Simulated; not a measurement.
# N3Cl3Sr6, r2SCAN: a self-consistent calculation at fixed positions

Program: an electronic-structure code (development build), plane waves with its own PAW datasets. The cell is a slab in vacuum. It was generated, and needn't be a real material.

## Input

Lengths are in Å, energies in eV and positions fractional. Keys for the starting density, mixing and convergence are left out.

```yaml
crystal:
  lattice:
    - [6.756969, 0.0, 0.0]
    - [1.226706, -7.247593, 0.0]
    - [0.0, 0.0, 15.114404]
  atoms:
    - { symbol: "N", position: [0.066138, 0.442741, 0.116259] }
    - { symbol: "N", position: [0.595441, 0.380267, 0.242154] }
    - { symbol: "N", position: [0.133973, 0.321057, 0.368995] }
    - { symbol: Cl, position: [0.81245, 0.970636, 0.05033] }
    - { symbol: Cl, position: [0.326695, 0.915, 0.177345] }
    - { symbol: Cl, position: [0.856733, 0.855554, 0.305381] }
    - { symbol: Sr, position: [0.189433, 0.688428, 0.012356] }
    - { symbol: Sr, position: [0.712707, 0.633559, 0.138425] }
    - { symbol: Sr, position: [0.235482, 0.565694, 0.265943] }
    - { symbol: Sr, position: [0.438209, 0.258534, 0.093641] }
    - { symbol: Sr, position: [0.957418, 0.203613, 0.221959] }
    - { symbol: Sr, position: [0.485265, 0.133932, 0.348472] }
kpoints:
  mp_grid: { grid: [3, 3, 1], shift: [0.0, 0.5, 0.0] }
magnetization:
  spin_polarized: false
scf:
  occupations: { method: fermi_dirac, width: 0.0774 }
  lower_state_search: "off"
hamiltonian:
  pseudopotentials: { kind: paw }
  xc: r2scan
basis:
  ecutwfc: 500
```

## Result

- Free energy: -25747.3218 eV per cell, -2145.6102 eV per atom (its zero depends on the PAW datasets)
- Energy extrapolated to zero smearing: -25747.1886 eV per cell
- Valence electrons: 96
- k-points at the start of the run: 5
- Spin: not polarised

Electrons near each atom are the smooth valence density's integral over a sphere (radii in Å: N 1.02, Cl 1.28, Sr 1.40). The spheres may overlap, only waves up to 11 Å⁻¹ are summed, and the values aren't ionic charges.

| Atom | Electrons |
|---|---|
| N 1 | 4.62 |
| N 2 | 4.63 |
| N 3 | 4.46 |
| Cl 4 | 6.23 |
| Cl 5 | 6.26 |
| Cl 6 | 6.23 |
| Sr 7 | 7.99 |
| Sr 8 | 8.05 |
| Sr 9 | 8.08 |
| Sr 10 | 8.05 |
| Sr 11 | 8.08 |
| Sr 12 | 8.03 |

Long-wave Fourier components of the smooth valence density, as the integral over the cell of the density times exp(-iG·r), in electrons:

| h k l | d, Å | Re | Im |
|---|---|---|---|
| 0 0 1 | 15.114 | 26.5 | -67.0 |
| 0 0 2 | 7.557 | -17.4 | -16.1 |
| 0 1 0 | 7.248 | -4.27 | -5.91 |
| 1 0 0 | 6.662 | 1.56 | -6.88 |
| 0 1 1 | 6.535 | -12.9 | 12.2 |
| 0 1 -1 | 6.535 | 4.56 | 5.10 |
| 1 0 1 | 6.096 | -0.70 | -0.41 |
| 1 0 -1 | 6.096 | 4.34 | -0.64 |
| 1 1 0 | 5.372 | -5.02 | 16.9 |
| 0 1 2 | 5.231 | 6.98 | 13.4 |
| 0 1 -2 | 5.231 | -1.42 | 1.51 |
| 1 1 1 | 5.062 | 11.8 | 8.91 |
| 1 1 -1 | 5.062 | -0.81 | -0.45 |
| 0 0 3 | 5.038 | 7.56 | -3.99 |

This state isn't known to be the ground state.
